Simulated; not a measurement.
# Sc4V4O4C4, PBE +U: a self-consistent calculation at fixed positions

Program: an electronic-structure code (development build), plane waves with its own PAW datasets. The cell is a known structure type with other elements put in, at an estimated volume. It was generated, and needn't be a real material.

## Input

Lengths are in Å, energies in eV and positions fractional. Keys for the starting density, mixing and convergence are left out.

```yaml
crystal:
  lattice:
    - [3.28816054, 5.69524745, 0.0]
    - [-1.64408027, 2.84762372, 0.0]
    - [0.0, -1.89841615, 10.12569468]
  atoms:
    - { symbol: Sc, position: [0.0, 0.0, 0.0] }
    - { symbol: Sc, position: [0.5, 0.0, 0.0] }
    - { symbol: Sc, position: [0.25, 0.5, 0.5] }
    - { symbol: Sc, position: [0.75, 0.5, 0.5] }
    - { symbol: V, position: [0.369595, 0.73919, 0.21757] }
    - { symbol: V, position: [0.869595, 0.73919, 0.21757] }
    - { symbol: V, position: [0.130405, 0.26081, 0.78243] }
    - { symbol: V, position: [0.630405, 0.26081, 0.78243] }
    - { symbol: O, position: [0.09986, 0.19972, 0.59916] }
    - { symbol: O, position: [0.59986, 0.19972, 0.59916] }
    - { symbol: O, position: [0.40014, 0.80028, 0.40084] }
    - { symbol: O, position: [0.90014, 0.80028, 0.40084] }
    - { symbol: C, position: [0.30908, 0.61816, 0.85448] }
    - { symbol: C, position: [0.80908, 0.61816, 0.85448] }
    - { symbol: C, position: [0.19092, 0.38184, 0.14552] }
    - { symbol: C, position: [0.69092, 0.38184, 0.14552] }
kpoints:
  mp_grid: { grid: [3, 6, 2], shift: [0.5, 0.0, 0.5] }
magnetization:
  spin_polarized: true
scf:
  occupations: { method: cold, width: 0.1775 }
hamiltonian:
  pseudopotentials: { kind: paw }
  xc: pbe
  hubbard:
    projectors: all-electron-ortho-atomic
    sites: [{ species: V, l: d, u_eff: 4.94 }]
basis:
  ecutwfc: 420
```

## Result

- Free energy: -23463.2350 eV per cell, -1466.4522 eV per atom (its zero depends on the PAW datasets)
- Energy extrapolated to zero smearing: -23463.2382 eV per cell
- Valence electrons: 136
- k-points at the start of the run: 18 (the crystal's symmetry wasn't imposed)
- Spin: collinear
- Total spin moment of the cell: about 0.0 μB

Electrons near each atom are the smooth valence density's integral over a sphere (radii in Å: Sc 1.40, V 1.40, O 0.95, C 1.06). The spheres may overlap, only waves up to 11 Å⁻¹ are summed, and the values aren't ionic charges. The spin moments are the program's own, from other spheres that don't overlap.

| Atom | Electrons | Spin moment, μB |
|---|---|---|
| Sc 1 | 9.89 | 0.00 |
| Sc 2 | 9.89 | 0.00 |
| Sc 3 | 9.92 | 0.00 |
| Sc 4 | 9.92 | 0.00 |
| V 5 | 12.93 | 1.42 |
| V 6 | 12.93 | 1.42 |
| V 7 | 12.93 | -1.42 |
| V 8 | 12.93 | -1.42 |
| O 9 | 5.81 | 0.01 |
| O 10 | 5.81 | 0.01 |
| O 11 | 5.81 | -0.01 |
| O 12 | 5.81 | -0.01 |
| C 13 | 3.95 | 0.19 |
| C 14 | 3.95 | 0.19 |
| C 15 | 3.95 | -0.19 |
| C 16 | 3.95 | -0.19 |

Long-wave Fourier components of the smooth valence density, as its integral over the cell times exp(-iG·r), in electrons:

| h k l | d, Å | Re | Im |
|---|---|---|---|
| 0 0 1 | 10.126 | 0.66 | 0.00 |
| 0 0 2 | 5.063 | -1.42 | 0.00 |
| 0 0 3 | 3.375 | -25.6 | 0.00 |
| 2 0 0 | 2.835 | -3.59 | 0.00 |
| 0 1 0 | 2.835 | -3.59 | 0.00 |
| 2 1 -1 | 2.835 | -3.59 | 0.00 |
| 2 0 -1 | 2.799 | -20.6 | 0.00 |
| 0 1 -1 | 2.799 | -20.6 | 0.00 |
| 2 1 0 | 2.799 | -20.6 | 0.00 |
| 2 0 1 | 2.666 | 48.7 | 0.00 |
| 0 1 1 | 2.666 | 48.7 | 0.00 |
| 2 1 -2 | 2.666 | 48.7 | 0.00 |
| 2 0 -2 | 2.578 | 13.5 | 0.00 |
| 0 1 -2 | 2.578 | 13.5 | 0.00 |

This state isn't known to be the ground state.
